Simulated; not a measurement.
# YbAu4, LDA: a self-consistent calculation at fixed positions

Program: an electronic-structure code (development build), plane waves with its own PAW datasets. The cell is strained, with displaced atoms. It was generated, and needn't be a real material.

## Input

Lengths are in Å, energies in eV and positions fractional. Keys for the starting density, mixing and convergence are left out.

```yaml
crystal:
  lattice:
    - [-0.032442, -0.134436, 4.231549]
    - [3.369623, -3.319224, 2.197656]
    - [3.429068, 3.346226, -2.249746]
  atoms:
    - { symbol: Yb, position: [0.031324, 0.977511, 0.940695] }
    - { symbol: Au, position: [0.456228, 0.825288, 0.665555] }
    - { symbol: Au, position: [0.241309, 0.337399, 0.784269] }
    - { symbol: Au, position: [0.634784, 0.223766, 0.397196] }
    - { symbol: Au, position: [0.888768, 0.556588, 0.211431] }
kpoints:
  mp_grid: { grid: [5, 4, 4], shift: [0.5, 0.5, 0.5] }
magnetization:
  spin_polarized: false
scf:
  occupations: { method: fermi_dirac }
  lower_state_search: "off"
hamiltonian:
  pseudopotentials: { kind: paw }
  xc: lda
basis:
  ecutwfc: 420
```

## Result

- Free energy: -65021.6208 eV per cell, -13004.3242 eV per atom (its zero depends on the PAW datasets)
- Energy extrapolated to zero smearing: -65021.5332 eV per cell
- Valence electrons: 100
- k-points at the start of the run: 40
- Spin: not polarised

Electrons near each atom are the smooth valence density's integral over a sphere (radii in Å: Yb 1.40, Au 1.40). The spheres may overlap, only waves up to 11 Å⁻¹ are summed, and the values aren't ionic charges.

| Atom | Electrons |
|---|---|
| Yb 1 | 22.35 |
| Au 2 | 18.05 |
| Au 3 | 18.04 |
| Au 4 | 17.93 |
| Au 5 | 17.86 |

Long-wave Fourier components of the smooth valence density, as the integral over the cell of the density times exp(-iG·r), in electrons:

| h k l | d, Å | Re | Im |
|---|---|---|---|
| 0 0 1 | 4.723 | 5.60 | 11.4 |
| 0 1 0 | 4.689 | 6.94 | -6.45 |
| 1 1 -1 | 3.655 | -1.67 | -2.30 |
| 1 0 -1 | 3.612 | 0.75 | -1.66 |
| 1 1 0 | 3.564 | -0.61 | -1.86 |
| 1 0 0 | 3.445 | 6.85 | -1.80 |
| 0 1 1 | 3.399 | 3.82 | 20.8 |
| 0 1 -1 | 3.260 | 10.4 | -9.71 |
| 1 0 -2 | 2.510 | 6.64 | -3.89 |
| 1 1 -2 | 2.495 | 47.3 | -13.2 |
| 1 2 -1 | 2.469 | 9.96 | 3.46 |
| 1 2 0 | 2.468 | 47.8 | -4.72 |
| 1 -1 -1 | 2.430 | 42.8 | -20.9 |
| 1 1 1 | 2.410 | 10.7 | -1.18 |

This state isn't known to be the ground state.
